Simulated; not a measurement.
# Eu2B4C4, PBE: a self-consistent calculation at fixed positions

Program: an electronic-structure code (development build), plane waves with its own PAW datasets. The cell is a known structure type with other elements put in, then strained and with its atoms displaced. It was generated, and needn't be a real material.

## Input

Lengths are in Å, energies in eV and positions fractional. Keys for the starting density, mixing and convergence are left out.

```yaml
crystal:
  lattice:
    - [5.633565, 0.020529, 0.036921]
    - [0.020529, 5.594356, -0.014127]
    - [0.024578, -0.009404, 3.735419]
  atoms:
    - { symbol: Eu, position: [0.017737, 0.023064, 0.983153] }
    - { symbol: Eu, position: [0.513706, 0.498218, 0.002131] }
    - { symbol: B, position: [0.397196, 0.883813, 0.529855] }
    - { symbol: B, position: [0.112945, 0.359694, 0.485365] }
    - { symbol: B, position: [0.658112, 0.120581, 0.48015] }
    - { symbol: B, position: [0.845004, 0.631166, 0.469696] }
    - { symbol: C, position: [0.177076, 0.662789, 0.474281] }
    - { symbol: C, position: [0.343103, 0.149087, 0.513747] }
    - { symbol: C, position: [0.832228, 0.340623, 0.499279] }
    - { symbol: C, position: [0.66452, 0.829015, 0.486353] }
kpoints:
  mp_grid: { grid: [3, 3, 5], shift: [0.0, 0.0, 0.0] }
magnetization:
  spin_polarized: false
scf:
  occupations: { method: fermi_dirac }
  lower_state_search: "off"
hamiltonian:
  pseudopotentials: { kind: paw }
  xc: pbe
basis:
  ecutwfc: 420
```

## Result

- Free energy: -19149.2013 eV per cell, -1914.9201 eV per atom (its zero depends on the PAW datasets)
- Energy extrapolated to zero smearing: -19148.4277 eV per cell
- Valence electrons: 62
- k-points at the start of the run: 23
- Spin: not polarised

Electrons near each atom are the smooth valence density's integral over a sphere (radii in Å: Eu 1.40, B 1.15, C 1.06). The spheres may overlap, only waves up to 11 Å⁻¹ are summed, and the values aren't ionic charges.

| Atom | Electrons |
|---|---|
| Eu 1 | 14.79 |
| Eu 2 | 14.77 |
| B 3 | 3.67 |
| B 4 | 3.29 |
| B 5 | 3.41 |
| B 6 | 3.45 |
| C 7 | 3.77 |
| C 8 | 4.05 |
| C 9 | 4.21 |
| C 10 | 4.31 |

Long-wave Fourier components of the smooth valence density, as its integral over the cell times exp(-iG·r), in electrons:

| h k l | d, Å | Re | Im |
|---|---|---|---|
| 1 0 0 | 5.633 | -0.53 | 0.56 |
| 0 1 0 | 5.594 | 0.25 | -2.00 |
| 1 1 0 | 3.984 | 16.6 | -4.91 |
| 1 -1 0 | 3.955 | 17.0 | -0.24 |
| 0 0 1 | 3.735 | 4.27 | 0.18 |
| 1 0 1 | 3.132 | 0.92 | -0.27 |
| 0 1 -1 | 3.114 | -1.10 | -3.40 |
| 0 1 1 | 3.099 | 0.21 | 0.12 |
| 1 0 -1 | 3.094 | -0.28 | -1.51 |
| 2 0 0 | 2.817 | 12.7 | -3.32 |
| 0 2 0 | 2.797 | 13.5 | -2.61 |
| 1 -1 1 | 2.733 | 22.1 | 0.13 |
| 1 1 1 | 2.733 | 22.5 | -1.32 |
| 1 1 -1 | 2.717 | 20.7 | -2.96 |

This state isn't known to be the ground state.
